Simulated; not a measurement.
# Sn2Ca6H4, PBE: a self-consistent calculation at fixed positions

Program: an electronic-structure code (development build), plane waves with its own PAW datasets. The cell matches entry 4323536 of the Crystallography Open Database, at 1.030 times its volume per atom.

## Input

Lengths are in Å, energies in eV and positions fractional. Keys for the starting density, mixing and convergence are left out.

```yaml
crystal:
  lattice:
    - [4.476456, 5.741234, 0.0]
    - [4.476456, -5.741234, 0.0]
    - [0.0, 0.0, -5.27117]
  atoms:
    - { symbol: Sn, position: [0.69299, 0.30701, 0.75] }
    - { symbol: Sn, position: [0.30701, 0.69299, 0.25] }
    - { symbol: Ca, position: [0.1105, 0.8895, 0.75] }
    - { symbol: Ca, position: [0.8895, 0.1105, 0.25] }
    - { symbol: Ca, position: [0.59063, 0.81357, 0.75] }
    - { symbol: Ca, position: [0.40937, 0.18643, 0.25] }
    - { symbol: Ca, position: [0.81357, 0.59063, 0.25] }
    - { symbol: Ca, position: [0.18643, 0.40937, 0.75] }
    - { symbol: H, position: [0.149, 0.149, 0.0] }
    - { symbol: H, position: [0.851, 0.851, 0.5] }
    - { symbol: H, position: [0.851, 0.851, 0.0] }
    - { symbol: H, position: [0.149, 0.149, 0.5] }
kpoints:
  mp_grid: { grid: [3, 3, 4], shift: [0.5, 0.5, 0.0] }
magnetization:
  spin_polarized: false
scf:
  occupations: { method: fermi_dirac }
  lower_state_search: "off"
hamiltonian:
  pseudopotentials: { kind: paw }
  xc: pbe
basis:
  ecutwfc: 420
```

## Result

- Free energy: -23020.7018 eV per cell, -1918.3918 eV per atom (its zero depends on the PAW datasets)
- Energy extrapolated to zero smearing: -23020.6905 eV per cell
- Valence electrons: 92
- k-points at the start of the run: 12
- Spin: not polarised

Electrons near each atom are the smooth valence density's integral over a sphere (radii in Å: Sn 1.40, Ca 1.40, H 0.66). The spheres may overlap, only waves up to 11 Å⁻¹ are summed, and the values aren't ionic charges.

| Atom | Electrons |
|---|---|
| Sn 1 | 12.26 |
| Sn 2 | 12.26 |
| Ca 3 | 8.44 |
| Ca 4 | 8.44 |
| Ca 5 | 8.41 |
| Ca 6 | 8.41 |
| Ca 7 | 8.41 |
| Ca 8 | 8.41 |
| H 9 | 0.68 |
| H 10 | 0.68 |
| H 11 | 0.68 |
| H 12 | 0.68 |

Long-wave Fourier components of the smooth valence density, as its integral over the cell times exp(-iG·r), in electrons:

| h k l | d, Å | Re | Im |
|---|---|---|---|
| 0 1 0 | 7.060 | -1.04 | 0.00 |
| 1 0 0 | 7.060 | -1.04 | 0.00 |
| 1 -1 0 | 5.741 | -5.70 | 0.00 |
| 1 1 0 | 4.476 | 11.1 | 0.00 |
| 0 1 1 | 4.224 | 5.24 | 0.00 |
| 0 1 -1 | 4.224 | -5.24 | 0.00 |
| 1 0 1 | 4.224 | -5.24 | 0.00 |
| 1 0 -1 | 4.224 | 5.24 | 0.00 |
| 1 -1 1 | 3.883 | -0.19 | 0.00 |
| 1 -1 -1 | 3.883 | 0.19 | 0.00 |
| 0 2 0 | 3.530 | -16.4 | 0.00 |
| 2 0 0 | 3.530 | -16.4 | 0.00 |
| 1 -2 0 | 3.519 | 16.1 | 0.00 |
| 2 -1 0 | 3.519 | 16.1 | 0.00 |

This state isn't known to be the ground state.
